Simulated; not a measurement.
# HPt, PBE with spin-orbit coupling: a self-consistent calculation at fixed positions

Program: an electronic-structure code (development build), plane waves with its own PAW datasets. The cell is a known structure type with other elements put in, at an estimated volume. It was generated, and needn't be a real material.

## Input

Lengths are in Å, energies in eV and positions fractional. Keys for the starting density, mixing and convergence are left out.

```yaml
crystal:
  lattice:
    - [2.711296, 0.0, 0.0]
    - [0.0, 2.711296, 0.0]
    - [0.0, 0.0, 2.711296]
  atoms:
    - { symbol: H, position: [0.0, 0.0, 0.0] }
    - { symbol: Pt, position: [0.5, 0.5, 0.5] }
kpoints:
  mp_grid: { grid: [7, 7, 7], shift: [0.5, 0.5, 0.5] }
magnetization:
  noncollinear: true
  spin_orbit: true
scf:
  occupations: { method: gaussian, width: 0.0173 }
hamiltonian:
  pseudopotentials: { kind: paw_fr }
  xc: pbe
basis:
  ecutwfc: 420
```

## Result

- Free energy: -12572.3434 eV per cell, -6286.1717 eV per atom (its zero depends on the PAW datasets)
- Energy extrapolated to zero smearing: -12572.3430 eV per cell
- Valence electrons: 19
- k-points at the start of the run: 20
- Spin: spinor wavefunctions, with every site's spin moment under 0.01 μB

Electrons near each atom are the smooth valence density's integral over a sphere (radii in Å: H 0.66, Pt 1.40). The spheres may overlap, only waves up to 11 Å⁻¹ are summed, and the values aren't ionic charges.

| Atom | Electrons |
|---|---|
| H 1 | 0.48 |
| Pt 2 | 16.99 |

Long-wave Fourier components of the smooth valence density, as its integral over the cell times exp(-iG·r), in electrons:

| h k l | d, Å | Re | Im |
|---|---|---|---|
| 0 0 1 | 2.711 | -9.24 | 0.00 |
| 0 1 0 | 2.711 | -9.24 | 0.00 |
| 1 0 0 | 2.711 | -9.24 | 0.00 |
| 0 1 1 | 1.917 | 6.19 | 0.00 |
| 0 1 -1 | 1.917 | 6.19 | 0.00 |
| 1 0 1 | 1.917 | 6.19 | 0.00 |
| 1 0 -1 | 1.917 | 6.19 | 0.00 |
| 1 1 0 | 1.917 | 6.19 | 0.00 |
| 1 -1 0 | 1.917 | 6.19 | 0.00 |
| 1 1 1 | 1.565 | -3.59 | 0.00 |
| 1 1 -1 | 1.565 | -3.59 | 0.00 |
| 1 -1 1 | 1.565 | -3.59 | 0.00 |
| 1 -1 -1 | 1.565 | -3.59 | 0.00 |
| 0 0 2 | 1.356 | 2.53 | 0.00 |

This state isn't known to be the ground state.
